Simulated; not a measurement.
# B2Co3Hf, r2SCAN: a self-consistent calculation at fixed positions

Program: an electronic-structure code (development build), plane waves with its own PAW datasets. The cell is strained, with displaced atoms. It was generated, and needn't be a real material.

## Input

Lengths are in Å, energies in eV and positions fractional. Keys for the starting density, mixing and convergence are left out.

```yaml
crystal:
  lattice:
    - [2.538977, 4.339066, 0.031558]
    - [-2.348824, 4.229281, -0.079052]
    - [0.069383, -0.0172, 3.100233]
  atoms:
    - { symbol: B, position: [0.319833, 0.349504, 0.047548] }
    - { symbol: B, position: [0.670607, 0.66518, 0.064996] }
    - { symbol: Co, position: [0.499319, 0.486693, 0.50864] }
    - { symbol: Co, position: [0.525567, 0.988236, 0.492386] }
    - { symbol: Co, position: [0.999911, 0.500865, 0.581251] }
    - { symbol: Hf, position: [0.992489, 0.005198, 0.00141] }
kpoints:
  mp_grid: { grid: [4, 4, 6], shift: [0.5, 0.0, 0.5] }
magnetization:
  spin_polarized: false
scf:
  occupations: { method: fermi_dirac }
  lower_state_search: "off"
hamiltonian:
  pseudopotentials: { kind: paw }
  xc: r2scan
basis:
  ecutwfc: 500
```

## Result

- Free energy: -31442.9637 eV per cell, -5240.4940 eV per atom (its zero depends on the PAW datasets)
- Energy extrapolated to zero smearing: -31442.9165 eV per cell
- Valence electrons: 83
- k-points at the start of the run: 48
- Spin: not polarised

Electrons near each atom are the smooth valence density's integral over a sphere (radii in Å: B 1.15, Co 1.39, Hf 1.40). The spheres may overlap, only waves up to 11 Å⁻¹ are summed, and the values aren't ionic charges.

| Atom | Electrons |
|---|---|
| B 1 | 3.03 |
| B 2 | 3.14 |
| Co 3 | 17.46 |
| Co 4 | 17.50 |
| Co 5 | 17.48 |
| Hf 6 | 23.86 |

Long-wave Fourier components of the smooth valence density, as its integral over the cell times exp(-iG·r), in electrons:

| h k l | d, Å | Re | Im |
|---|---|---|---|
| 1 0 0 | 4.324 | 4.67 | 3.23 |
| 1 1 0 | 4.281 | 4.28 | 2.96 |
| 0 1 0 | 4.160 | 4.03 | -0.62 |
| 0 0 1 | 3.098 | -16.5 | 5.17 |
| 1 0 1 | 2.560 | 27.6 | 4.73 |
| 0 1 -1 | 2.540 | 24.1 | 6.13 |
| 1 1 -1 | 2.525 | 24.4 | 2.43 |
| 2 1 0 | 2.513 | 5.34 | -2.82 |
| 1 1 1 | 2.495 | 23.9 | -5.94 |
| 1 0 -1 | 2.479 | 26.6 | -6.84 |
| 1 -1 0 | 2.440 | 5.60 | 3.02 |
| 0 1 1 | 2.433 | 23.7 | -6.81 |
| 1 2 0 | 2.417 | 5.45 | -2.29 |
| 2 0 0 | 2.162 | 42.4 | -1.93 |

This state isn't known to be the ground state.
